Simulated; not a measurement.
# N2S8C2, a composed functional: a self-consistent calculation at fixed positions

Program: an electronic-structure code (development build), plane waves with its own PAW datasets. The cell is disordered. It was generated, and needn't be a real material.

## Input

Lengths are in Å, energies in eV and positions fractional. Keys for the starting density, mixing and convergence are left out.

```yaml
crystal:
  lattice:
    - [6.659477, 0.504088, -0.988519]
    - [-0.031382, 6.512158, 0.699865]
    - [0.868882, 0.033037, 5.37968]
  atoms:
    - { symbol: "N", position: [0.653778, 0.262215, 0.839696] }
    - { symbol: S, position: [0.01174, 0.703683, 0.55165] }
    - { symbol: S, position: [0.986648, 0.261466, 0.582872] }
    - { symbol: S, position: [0.858429, 0.557266, 0.033579] }
    - { symbol: S, position: [0.239167, 0.333338, 0.013451] }
    - { symbol: S, position: [0.475436, 0.621421, 0.663064] }
    - { symbol: S, position: [0.831474, 0.978076, 0.152682] }
    - { symbol: "N", position: [0.432944, 0.99237, 0.916515] }
    - { symbol: C, position: [0.693809, 0.951846, 0.619699] }
    - { symbol: C, position: [0.420333, 0.657458, 0.14274] }
    - { symbol: S, position: [0.30503, 0.999839, 0.405182] }
    - { symbol: S, position: [0.597899, 0.307624, 0.349708] }
kpoints:
  mp_grid: { grid: [3, 3, 4], shift: [0.0, 0.5, 0.5] }
magnetization:
  spin_polarized: false
scf:
  occupations: { method: fermi_dirac, width: 0.0397 }
  lower_state_search: "off"
hamiltonian:
  pseudopotentials: { kind: paw }
  xc:
    exchange: { pbe: { weight: 1.0, kappa: 1.145, mu: 0.2733 } }
    correlation: pbesol
basis:
  ecutwfc: 420
```

## Result

- Free energy: -8602.8136 eV per cell, -716.9011 eV per atom (its zero depends on the PAW datasets)
- Energy extrapolated to zero smearing: -8602.7805 eV per cell
- Valence electrons: 66
- k-points at the start of the run: 18
- Spin: not polarised

Electrons near each atom are the smooth valence density's integral over a sphere (radii in Å: N 1.02, S 1.32, C 1.06). The spheres may overlap, only waves up to 11 Å⁻¹ are summed, and the values aren't ionic charges.

| Atom | Electrons |
|---|---|
| N 1 | 4.14 |
| S 2 | 4.80 |
| S 3 | 4.78 |
| S 4 | 4.78 |
| S 5 | 4.77 |
| S 6 | 4.80 |
| S 7 | 4.79 |
| N 8 | 4.13 |
| C 9 | 2.90 |
| C 10 | 2.90 |
| S 11 | 4.78 |
| S 12 | 4.80 |

Long-wave Fourier components of the smooth valence density, as its integral over the cell times exp(-iG·r), in electrons:

| h k l | d, Å | Re | Im |
|---|---|---|---|
| 1 0 0 | 6.741 | -5.79 | 4.21 |
| 0 1 0 | 6.500 | 1.26 | -3.61 |
| 0 0 1 | 5.416 | 0.33 | 1.88 |
| 1 1 0 | 4.808 | -0.54 | 0.70 |
| 1 -1 0 | 4.561 | -4.36 | -0.76 |
| 0 1 1 | 4.407 | -2.12 | -3.66 |
| 1 0 1 | 4.237 | -5.17 | -0.87 |
| 1 0 -1 | 4.207 | -2.00 | 1.92 |
| 0 1 -1 | 3.952 | -2.96 | -1.05 |
| 1 1 1 | 3.761 | -3.93 | -0.21 |
| 1 -1 -1 | 3.620 | 3.00 | 4.35 |
| 1 1 -1 | 3.450 | -5.76 | 2.27 |
| 2 0 0 | 3.371 | 2.87 | 4.89 |
| 1 -1 1 | 3.370 | -1.92 | -2.91 |

This state isn't known to be the ground state.
